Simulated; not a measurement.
# Se4Th4, Hartree-Fock: a self-consistent calculation at fixed positions

Program: an electronic-structure code (development build), plane waves with its own PAW datasets. The cell is a known structure type with other elements put in, at an estimated volume. It was generated, and needn't be a real material.

## Input

Lengths are in Å, energies in eV and positions fractional. Keys for the starting density, mixing and convergence are left out.

```yaml
crystal:
  lattice:
    - [7.858817, 0.0, 0.0]
    - [0.0, 4.955532, 0.0]
    - [0.0, 0.0, 6.348632]
  atoms:
    - { symbol: Se, position: [0.03, 0.25, 0.63] }
    - { symbol: Se, position: [0.47, 0.75, 0.13] }
    - { symbol: Se, position: [0.53, 0.25, 0.87] }
    - { symbol: Se, position: [0.97, 0.75, 0.37] }
    - { symbol: Th, position: [0.18, 0.25, 0.124] }
    - { symbol: Th, position: [0.32, 0.75, 0.624] }
    - { symbol: Th, position: [0.68, 0.25, 0.376] }
    - { symbol: Th, position: [0.82, 0.75, 0.876] }
kpoints:
  mp_grid: { grid: [2, 2, 2], shift: [0, 0, 0] }
magnetization:
  spin_polarized: false
scf:
  occupations: { method: fermi_dirac }
hamiltonian:
  pseudopotentials: { kind: paw }
  xc: hf
basis:
  ecutwfc: 420
```

## Result

The hybrid ran on the mesh above. Its free energy and density were then corrected to a 3×4×3 mesh, by adding the change that a PBE run showed between the two meshes.

- Free energy: -74034.9404 eV per cell, -9254.3676 eV per atom (its zero depends on the PAW datasets)
- Valence electrons: 112
- k-points at the start of the run: 8
- Spin: not polarised

Electrons near each atom are the smooth valence density's integral over a sphere (radii in Å: Se 1.40, Th 1.40). The spheres may overlap, only waves up to 11 Å⁻¹ are summed, and the values aren't ionic charges.

| Atom | Electrons |
|---|---|
| Se 1 | 15.16 |
| Se 2 | 15.16 |
| Se 3 | 15.16 |
| Se 4 | 15.16 |
| Th 5 | 8.12 |
| Th 6 | 8.12 |
| Th 7 | 8.12 |
| Th 8 | 8.12 |

Long-wave Fourier components of the smooth valence density, as the integral over the cell of the density times exp(-iG·r), in electrons:

| h k l | d, Å | Re | Im |
|---|---|---|---|
| 1 0 1 | 4.939 | -27.7 | 0.00 |
| 1 0 -1 | 4.939 | -27.7 | 0.00 |
| 2 0 0 | 3.929 | 33.1 | 0.00 |
| 0 1 1 | 3.906 | 20.8 | 0.00 |
| 0 1 -1 | 3.906 | -20.8 | 0.00 |
| 1 1 1 | 3.498 | -5.63 | 0.00 |
| 1 1 -1 | 3.498 | -5.63 | 0.00 |
| 1 -1 1 | 3.498 | 5.63 | 0.00 |
| 1 -1 -1 | 3.498 | 5.63 | 0.00 |
| 2 0 1 | 3.341 | 3.51 | 0.00 |
| 2 0 -1 | 3.341 | -3.51 | 0.00 |
| 0 0 2 | 3.174 | -2.27 | 0.00 |
| 2 1 0 | 3.079 | -27.4 | 0.00 |
| 2 -1 0 | 3.079 | 27.4 | 0.00 |

This state isn't known to be the ground state.
